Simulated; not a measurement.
# Bi4Pb2CuS9, PBE: a self-consistent calculation at fixed positions

Program: an electronic-structure code (development build), plane waves with its own PAW datasets. The cell is a slab in vacuum. It was generated, and needn't be a real material.

## Input

Lengths are in Å, energies in eV and positions fractional. Keys for the starting density, mixing and convergence are left out.

```yaml
crystal:
  lattice:
    - [4.075003, 0.0, 0.0]
    - [-2.091845, 6.659911, 0.0]
    - [0.0, 0.0, 28.068413]
  atoms:
    - { symbol: Bi, position: [0.786186, 0.539921, 0.051826] }
    - { symbol: Bi, position: [0.295842, 0.625227, 0.183077] }
    - { symbol: Bi, position: [0.454135, 0.015175, 0.42893] }
    - { symbol: Bi, position: [0.789469, 0.584419, 0.354542] }
    - { symbol: Pb, position: [0.212913, 0.451793, 0.488616] }
    - { symbol: Pb, position: [0.070313, 0.107013, 0.286729] }
    - { symbol: Cu, position: [0.985145, 0.076652, 0.113537] }
    - { symbol: S, position: [0.693211, 0.364336, 0.137836] }
    - { symbol: S, position: [0.434973, 0.792309, 0.091723] }
    - { symbol: S, position: [0.115524, 0.268251, 0.033715] }
    - { symbol: S, position: [0.964433, 0.931008, 0.201242] }
    - { symbol: S, position: [0.149104, 0.258439, 0.385833] }
    - { symbol: S, position: [0.88186, 0.732847, 0.458003] }
    - { symbol: S, position: [0.39884, 0.832764, 0.330733] }
    - { symbol: S, position: [0.530401, 0.160837, 0.509007] }
    - { symbol: S, position: [0.72342, 0.416838, 0.266628] }
kpoints:
  mp_grid: { grid: [5, 3, 1], shift: [0.0, 0.0, 0.0] }
magnetization:
  spin_polarized: false
scf:
  occupations: { method: fermi_dirac }
  lower_state_search: "off"
hamiltonian:
  pseudopotentials: { kind: paw }
  xc: pbe
basis:
  ecutwfc: 420
```

## Result

- Free energy: -88146.3798 eV per cell, -5509.1487 eV per atom (its zero depends on the PAW datasets)
- Energy extrapolated to zero smearing: -88146.2910 eV per cell
- Valence electrons: 161
- k-points at the start of the run: 8
- Spin: not polarised

Electrons near each atom are the smooth valence density's integral over a sphere (radii in Å: Bi 1.40, Pb 1.40, Cu 1.40, S 1.32). The spheres may overlap, only waves up to 11 Å⁻¹ are summed, and the values aren't ionic charges.

| Atom | Electrons |
|---|---|
| Bi 1 | 12.64 |
| Bi 2 | 12.52 |
| Bi 3 | 12.75 |
| Bi 4 | 12.64 |
| Pb 5 | 11.85 |
| Pb 6 | 11.89 |
| Cu 7 | 18.02 |
| S 8 | 5.16 |
| S 9 | 5.20 |
| S 10 | 5.15 |
| S 11 | 5.19 |
| S 12 | 5.25 |
| S 13 | 5.25 |
| S 14 | 5.29 |
| S 15 | 5.29 |
| S 16 | 5.17 |

Long-wave Fourier components of the smooth valence density, as its integral over the cell times exp(-iG·r), in electrons:

| h k l | d, Å | Re | Im |
|---|---|---|---|
| 0 0 1 | 28.068 | -8.23 | -94.3 |
| 0 0 2 | 14.034 | 16.0 | -7.52 |
| 0 0 3 | 9.356 | -14.8 | -44.6 |
| 0 0 4 | 7.017 | -8.33 | -7.92 |
| 0 1 0 | 6.660 | -3.67 | -6.29 |
| 0 1 1 | 6.480 | -0.69 | -1.58 |
| 0 1 -1 | 6.480 | -3.08 | 4.43 |
| 0 1 2 | 6.017 | -10.5 | -7.99 |
| 0 1 -2 | 6.017 | -5.60 | -8.04 |
| 0 0 5 | 5.614 | -23.9 | -7.53 |
| 0 1 3 | 5.426 | -5.65 | -3.00 |
| 0 1 -3 | 5.426 | -5.33 | 4.72 |
| 0 1 4 | 4.831 | -23.9 | -1.79 |
| 0 1 -4 | 4.831 | -4.41 | -12.9 |

This state isn't known to be the ground state.
